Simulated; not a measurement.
# Au8Li16Sb8, PBE: a self-consistent calculation at fixed positions

Program: an electronic-structure code (development build), plane waves with its own PAW datasets. The cell is a crystal's, with a point defect. It was generated, and needn't be a real material.

## Input

Lengths are in Å, energies in eV and positions fractional. Keys for the starting density, mixing and convergence are left out.

```yaml
crystal:
  lattice:
    - [-6.387882, 3.198609, 3.118265]
    - [3.124242, -3.354706, 6.253228]
    - [6.357872, 6.497731, -0.160534]
  atoms:
    - { symbol: Au, position: [0.381645, 0.554127, 0.842798] }
    - { symbol: Au, position: [0.369205, 0.553131, 0.337489] }
    - { symbol: Au, position: [0.370407, 0.061, 0.104051] }
    - { symbol: Au, position: [0.385761, 0.057899, 0.599779] }
    - { symbol: Au, position: [0.879005, 0.312441, 0.460977] }
    - { symbol: Au, position: [0.86549, 0.304305, 0.968885] }
    - { symbol: Au, position: [0.869965, 0.803231, 0.214687] }
    - { symbol: Au, position: [0.856165, 0.80413, 0.702732] }
    - { symbol: Li, position: [0.259496, 0.371186, 0.569586] }
    - { symbol: Li, position: [0.247867, 0.382483, 0.05388] }
    - { symbol: Li, position: [0.238222, 0.864053, 0.309703] }
    - { symbol: Li, position: [0.243455, 0.874724, 0.806259] }
    - { symbol: Li, position: [0.76221, 0.112061, 0.184815] }
    - { symbol: Li, position: [0.755811, 0.116081, 0.689962] }
    - { symbol: Li, position: [0.749859, 0.628358, 0.931374] }
    - { symbol: Li, position: [0.74944, 0.621331, 0.440033] }
    - { symbol: Sb, position: [0.992499, 0.998673, 0.989121] }
    - { symbol: Sb, position: [0.011593, 0.997887, 0.497729] }
    - { symbol: Sb, position: [0.008667, 0.491033, 0.749683] }
    - { symbol: Sb, position: [0.99191, 0.500019, 0.240145] }
    - { symbol: Sb, position: [0.49872, 0.754144, 0.123302] }
    - { symbol: Sb, position: [0.482081, 0.748426, 0.611559] }
    - { symbol: Sb, position: [0.51401, 0.252041, 0.387358] }
    - { symbol: Li, position: [0.512475, 0.257524, 0.868703] }
    - { symbol: Li, position: [0.124391, 0.186591, 0.281167] }
    - { symbol: Li, position: [0.125993, 0.186333, 0.786095] }
    - { symbol: Li, position: [0.122489, 0.691152, 0.046756] }
    - { symbol: Li, position: [0.126622, 0.678562, 0.532128] }
    - { symbol: Sb, position: [0.633735, 0.936845, 0.402262] }
    - { symbol: Li, position: [0.629371, 0.942287, 0.902626] }
    - { symbol: Li, position: [0.636629, 0.437742, 0.674517] }
    - { symbol: Li, position: [0.618032, 0.429649, 0.153989] }
kpoints:
  mp_grid: { grid: [3, 3, 2], shift: [0.5, 0.5, 0.0] }
magnetization:
  spin_polarized: false
scf:
  occupations: { method: fermi_dirac }
  lower_state_search: "off"
hamiltonian:
  pseudopotentials: { kind: paw }
  xc: pbe
basis:
  ecutwfc: 420
```

## Result

- Free energy: -160356.1230 eV per cell, -5011.1288 eV per atom (its zero depends on the PAW datasets)
- Energy extrapolated to zero smearing: -160356.0283 eV per cell
- Valence electrons: 320
- k-points at the start of the run: 10
- Spin: not polarised

Electrons near each atom are the smooth valence density's integral over a sphere (radii in Å: Au 1.40, Li 1.40, Sb 1.40). The spheres may overlap, only waves up to 11 Å⁻¹ are summed, and the values aren't ionic charges.

| Atom | Electrons |
|---|---|
| Au 1 | 17.97 |
| Au 2 | 18.02 |
| Au 3 | 17.94 |
| Au 4 | 18.01 |
| Au 5 | 18.02 |
| Au 6 | 17.98 |
| Au 7 | 18.04 |
| Au 8 | 17.99 |
| Li 9 | 2.84 |
| Li 10 | 2.83 |
| Li 11 | 2.88 |
| Li 12 | 2.75 |
| Li 13 | 2.92 |
| Li 14 | 2.93 |
| Li 15 | 2.85 |
| Li 16 | 2.93 |
| Sb 17 | 13.28 |
| Sb 18 | 13.33 |
| Sb 19 | 13.26 |
| Sb 20 | 13.33 |
| Sb 21 | 13.34 |
| Sb 22 | 13.35 |
| Sb 23 | 13.33 |
| Li 24 | 2.90 |
| Li 25 | 2.80 |
| Li 26 | 2.80 |
| Li 27 | 2.86 |
| Li 28 | 2.90 |
| Sb 29 | 13.39 |
| Li 30 | 2.80 |
| Li 31 | 2.80 |
| Li 32 | 2.76 |

Long-wave Fourier components of the smooth valence density, as the integral over the cell of the density times exp(-iG·r), in electrons:

| h k l | d, Å | Re | Im |
|---|---|---|---|
| 0 0 1 | 8.666 | -18.0 | -14.8 |
| 0 1 0 | 7.581 | 8.61 | 13.9 |
| 1 0 0 | 7.307 | 1.35 | 10.4 |
| 1 0 -1 | 6.657 | 9.30 | -13.7 |
| 0 1 -1 | 6.014 | -5.73 | 6.94 |
| 1 -1 0 | 5.903 | -4.63 | 20.8 |
| 0 1 1 | 5.441 | -11.1 | -2.63 |
| 1 -1 -1 | 5.300 | 7.01 | -3.30 |
| 1 0 1 | 4.908 | 16.9 | 3.16 |
| 1 1 0 | 4.791 | -8.52 | -4.87 |
| 1 1 -1 | 4.749 | 0.93 | -15.0 |
| 1 -1 1 | 4.545 | 1.01 | 3.81 |
| 1 0 -2 | 4.342 | 6.96 | 0.51 |
| 0 0 2 | 4.333 | 2.74 | -3.73 |

This state isn't known to be the ground state.
